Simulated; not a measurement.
# YPd2Sn, PBE with spin-orbit coupling: a self-consistent calculation at fixed positions

Program: an electronic-structure code (development build), plane waves with its own PAW datasets. The cell matches entry 1523933 of the Crystallography Open Database, at 1.017 times its volume per atom.

## Input

Lengths are in Å, energies in eV and positions fractional. Keys for the starting density, mixing and convergence are left out.

```yaml
crystal:
  lattice:
    - [0.0, 3.378315, 3.378315]
    - [3.378315, 0.0, 3.378315]
    - [3.378315, 3.378315, 0.0]
  atoms:
    - { symbol: "Y", position: [0.5, 0.5, 0.5] }
    - { symbol: Pd, position: [0.25, 0.25, 0.25] }
    - { symbol: Pd, position: [0.75, 0.75, 0.75] }
    - { symbol: Sn, position: [0.0, 0.0, 0.0] }
kpoints:
  mp_grid: { grid: [5, 5, 5], shift: [0.0, 0.0, 0.0] }
magnetization:
  noncollinear: true
  spin_orbit: true
scf:
  occupations: { method: fermi_dirac }
hamiltonian:
  pseudopotentials: { kind: paw_fr }
  xc: pbe
basis:
  ecutwfc: 420
```

## Result

- Free energy: -23829.0417 eV per cell, -5957.2604 eV per atom (its zero depends on the PAW datasets)
- Energy extrapolated to zero smearing: -23829.0063 eV per cell
- Valence electrons: 61
- k-points at the start of the run: 10
- Spin: spinor wavefunctions, with every site's spin moment under 0.01 μB

Electrons near each atom are the smooth valence density's integral over a sphere (radii in Å: Y 1.40, Pd 1.40, Sn 1.40). The spheres may overlap, only waves up to 11 Å⁻¹ are summed, and the values aren't ionic charges.

| Atom | Electrons |
|---|---|
| Y 1 | 8.96 |
| Pd 2 | 17.33 |
| Pd 3 | 17.33 |
| Sn 4 | 12.30 |

Long-wave Fourier components of the smooth valence density, as its integral over the cell times exp(-iG·r), in electrons:

| h k l | d, Å | Re | Im |
|---|---|---|---|
| 0 0 1 | 3.901 | 3.09 | 0.00 |
| 0 1 0 | 3.901 | 3.09 | 0.00 |
| 1 0 0 | 3.901 | 3.09 | 0.00 |
| 1 1 1 | 3.901 | 3.09 | 0.00 |
| 0 1 1 | 3.378 | -10.5 | 0.00 |
| 1 0 1 | 3.378 | -10.5 | 0.00 |
| 1 1 0 | 3.378 | -10.5 | 0.00 |
| 0 1 -1 | 2.389 | 29.0 | 0.00 |
| 1 0 -1 | 2.389 | 29.0 | 0.00 |
| 1 1 2 | 2.389 | 29.0 | 0.00 |
| 1 2 1 | 2.389 | 29.0 | 0.00 |
| 1 -1 0 | 2.389 | 29.0 | 0.00 |
| 2 1 1 | 2.389 | 29.0 | 0.00 |
| 0 1 2 | 2.037 | 2.39 | 0.00 |

This state isn't known to be the ground state.
